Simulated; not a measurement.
# AgLa4, r2SCAN: a self-consistent calculation at fixed positions

Program: an electronic-structure code (development build), plane waves with its own PAW datasets. The system is an isolated atom, molecule or cluster in a periodic box.

## Input

Lengths are in Å, energies in eV and positions fractional. Keys for the starting density, mixing and convergence are left out.

```yaml
crystal:
  lattice:
    - [12.540523, 0.0, 0.0]
    - [0.0, 9.844406, 0.0]
    - [0.0, 0.0, 12.49328]
  atoms:
    - { symbol: Ag, position: [0.466585501, 0.374031144, 0.544819066] }
    - { symbol: La, position: [0.7063827, 0.477300139, 0.482423172] }
    - { symbol: La, position: [0.466945969, 0.481061482, 0.294727606] }
    - { symbol: La, position: [0.2936173, 0.622529677, 0.519106546] }
    - { symbol: La, position: [0.532721299, 0.625968856, 0.705272394] }
kpoints:
  mp_grid: { grid: [1, 1, 1], shift: [0.0, 0.0, 0.0] }
magnetization:
  spin_polarized: false
scf:
  occupations: { method: fermi_dirac }
  lower_state_search: "off"
hamiltonian:
  pseudopotentials: { kind: paw }
  xc: r2scan
basis:
  ecutwfc: 500
```

## Result

- Free energy: -32651.4598 eV per cell, -6530.2920 eV per atom (its zero depends on the PAW datasets)
- Energy extrapolated to zero smearing: -32651.1289 eV per cell
- Valence electrons: 63
- k-points at the start of the run: 1
- Spin: not polarised

Electrons near each atom are the smooth valence density's integral over a sphere (radii in Å: Ag 1.40, La 1.40). The spheres may overlap, only waves up to 11 Å⁻¹ are summed, and the values aren't ionic charges.

| Atom | Electrons |
|---|---|
| Ag 1 | 17.98 |
| La 2 | 8.11 |
| La 3 | 8.11 |
| La 4 | 8.11 |
| La 5 | 8.11 |

Long-wave Fourier components of the smooth valence density, as its integral over the cell times exp(-iG·r), in electrons:

| h k l | d, Å | Re | Im |
|---|---|---|---|
| 1 0 0 | 12.540 | -43.9 | -3.92 |
| 0 0 1 | 12.493 | -43.9 | 5.29 |
| 0 1 0 | 9.844 | -46.1 | -1.95 |
| 1 0 1 | 8.851 | 27.4 | -1.33 |
| 1 0 -1 | 8.851 | 28.4 | 8.59 |
| 1 1 0 | 7.744 | 34.9 | 6.59 |
| 1 -1 0 | 7.744 | 28.6 | -4.97 |
| 0 1 1 | 7.732 | 27.4 | 4.87 |
| 0 1 -1 | 7.732 | 36.5 | 6.49 |
| 1 1 1 | 6.582 | -19.5 | -9.44 |
| 1 1 -1 | 6.582 | -27.5 | -9.17 |
| 1 -1 1 | 6.582 | -18.8 | 10.6 |
| 1 -1 -1 | 6.582 | -13.3 | 6.18 |
| 2 0 0 | 6.270 | 16.7 | 7.01 |

This state isn't known to be the ground state.
